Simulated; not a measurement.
# Na4Cd2Si2O8, r2SCAN: a self-consistent calculation at fixed positions

Program: an electronic-structure code (development build), plane waves with its own PAW datasets. The cell is a known structure type with other elements put in, then strained and with its atoms displaced. It was generated, and needn't be a real material.

## Input

Lengths are in Å, energies in eV and positions fractional. Keys for the starting density, mixing and convergence are left out.

```yaml
crystal:
  lattice:
    - [7.264791, 0.042808, 0.008307]
    - [0.033173, 5.5636, -0.032467]
    - [-0.003269, -0.031329, 5.525481]
  atoms:
    - { symbol: Na, position: [0.74169, 0.663351, 0.988572] }
    - { symbol: Na, position: [0.262972, 0.295128, 0.471393] }
    - { symbol: Na, position: [0.507037, 0.155575, 0.0122] }
    - { symbol: Na, position: [0.008401, 0.801601, 0.441681] }
    - { symbol: Cd, position: [0.991616, 0.175056, 0.00016] }
    - { symbol: Cd, position: [0.478014, 0.812738, 0.502479] }
    - { symbol: Si, position: [0.259884, 0.69215, 0.02162] }
    - { symbol: Si, position: [0.728822, 0.310783, 0.491535] }
    - { symbol: O, position: [0.74288, 0.61296, 0.455797] }
    - { symbol: O, position: [0.227253, 0.369579, 0.944635] }
    - { symbol: O, position: [0.553144, 0.133921, 0.444353] }
    - { symbol: O, position: [0.091611, 0.844887, 0.957016] }
    - { symbol: O, position: [0.927744, 0.235328, 0.35935] }
    - { symbol: O, position: [0.447017, 0.804276, 0.856215] }
    - { symbol: O, position: [0.266485, 0.710657, 0.308282] }
    - { symbol: O, position: [0.776656, 0.267218, 0.815686] }
kpoints:
  mp_grid: { grid: [3, 3, 3], shift: [0.0, 0.0, 0.5] }
magnetization:
  spin_polarized: false
scf:
  occupations: { method: cold, width: 0.1027 }
  lower_state_search: "off"
hamiltonian:
  pseudopotentials: { kind: paw }
  xc: r2scan
basis:
  ecutwfc: 500
```

## Result

- Free energy: -28327.5160 eV per cell, -1770.4697 eV per atom (its zero depends on the PAW datasets)
- Energy extrapolated to zero smearing: -28327.5160 eV per cell
- Valence electrons: 132
- k-points at the start of the run: 14
- Spin: not polarised

Electrons near each atom are the smooth valence density's integral over a sphere (radii in Å: Na 1.40, Cd 1.40, Si 1.40, O 0.95). The spheres may overlap, only waves up to 11 Å⁻¹ are summed, and the values aren't ionic charges.

| Atom | Electrons |
|---|---|
| Na 1 | 8.26 |
| Na 2 | 8.28 |
| Na 3 | 8.46 |
| Na 4 | 8.48 |
| Cd 5 | 19.38 |
| Cd 6 | 19.46 |
| Si 7 | 6.77 |
| Si 8 | 6.06 |
| O 9 | 5.77 |
| O 10 | 5.71 |
| O 11 | 5.92 |
| O 12 | 5.96 |
| O 13 | 5.83 |
| O 14 | 5.82 |
| O 15 | 5.95 |
| O 16 | 5.79 |

Long-wave Fourier components of the smooth valence density, as the integral over the cell of the density times exp(-iG·r), in electrons:

| h k l | d, Å | Re | Im |
|---|---|---|---|
| 1 0 0 | 7.264 | -1.42 | -2.23 |
| 0 1 0 | 5.563 | 12.5 | 0.18 |
| 0 0 1 | 5.525 | 0.89 | -4.49 |
| 1 1 0 | 4.442 | 1.79 | -22.7 |
| 1 0 1 | 4.399 | 18.3 | -4.01 |
| 1 0 -1 | 4.396 | 26.6 | 6.98 |
| 1 -1 0 | 4.392 | -6.89 | 17.0 |
| 0 1 -1 | 3.943 | 0.72 | -21.5 |
| 0 1 1 | 3.898 | 3.93 | -20.9 |
| 2 0 0 | 3.632 | 20.2 | 4.72 |
| 1 1 -1 | 3.477 | 4.09 | -0.43 |
| 1 -1 1 | 3.454 | 7.01 | 0.68 |
| 1 1 1 | 3.447 | 14.7 | -2.67 |
| 1 -1 -1 | 3.422 | 11.8 | 1.98 |

This state isn't known to be the ground state.
